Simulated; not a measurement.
# PbOSr3, r2SCAN: a self-consistent calculation at fixed positions

Program: an electronic-structure code (development build), plane waves with its own PAW datasets. The cell is a known structure type with other elements put in, at an estimated volume, with no exact symmetry. It was generated, and needn't be a real material.

## Input

Lengths are in Å, energies in eV and positions fractional. Keys for the starting density, mixing and convergence are left out.

```yaml
crystal:
  lattice:
    - [5.16782464, -0.02849709, -0.0593354]
    - [-0.02849709, 5.05846491, 0.03813693]
    - [-0.0593354, 0.03813693, 4.94306285]
  atoms:
    - { symbol: Pb, position: [0.016115, 0.975786, 0.006212] }
    - { symbol: O, position: [0.516776, 0.509899, 0.493978] }
    - { symbol: Sr, position: [0.98663, 0.485871, 0.490014] }
    - { symbol: Sr, position: [0.501645, 0.979898, 0.518533] }
    - { symbol: Sr, position: [0.485496, 0.503066, 0.98053] }
kpoints:
  mp_grid: { grid: [4, 4, 4], shift: [0.5, 0.5, 0.5] }
magnetization:
  spin_polarized: false
scf:
  occupations: { method: fermi_dirac }
  lower_state_search: "off"
hamiltonian:
  pseudopotentials: { kind: paw }
  xc: r2scan
basis:
  ecutwfc: 500
```

## Result

- Free energy: -23160.2557 eV per cell, -4632.0511 eV per atom (its zero depends on the PAW datasets)
- Energy extrapolated to zero smearing: -23160.2555 eV per cell
- Valence electrons: 50
- k-points at the start of the run: 32
- Spin: not polarised

Electrons near each atom are the smooth valence density's integral over a sphere (radii in Å: Pb 1.40, O 0.95, Sr 1.40). The spheres may overlap, only waves up to 11 Å⁻¹ are summed, and the values aren't ionic charges.

| Atom | Electrons |
|---|---|
| Pb 1 | 12.21 |
| O 2 | 5.70 |
| Sr 3 | 8.10 |
| Sr 4 | 8.11 |
| Sr 5 | 8.12 |

Long-wave Fourier components of the smooth valence density, as the integral over the cell of the density times exp(-iG·r), in electrons:

| h k l | d, Å | Re | Im |
|---|---|---|---|
| 1 0 0 | 5.167 | -1.54 | -0.52 |
| 0 1 0 | 5.058 | -1.67 | 2.47 |
| 0 0 1 | 4.942 | -1.53 | 0.61 |
| 1 -1 0 | 3.634 | 8.25 | -1.08 |
| 1 0 -1 | 3.614 | 8.39 | -0.65 |
| 1 1 0 | 3.595 | 8.48 | -1.62 |
| 0 1 1 | 3.562 | 8.31 | 1.07 |
| 1 0 1 | 3.530 | 8.39 | -4.23 |
| 0 1 -1 | 3.508 | 8.33 | 0.75 |
| 1 -1 -1 | 2.966 | 16.3 | -1.65 |
| 1 1 -1 | 2.915 | 16.0 | 2.88 |
| 1 1 1 | 2.899 | 15.8 | 2.57 |
| 1 -1 1 | 2.890 | 15.3 | -1.86 |
| 2 0 0 | 2.583 | 21.5 | -0.89 |

This state isn't known to be the ground state.
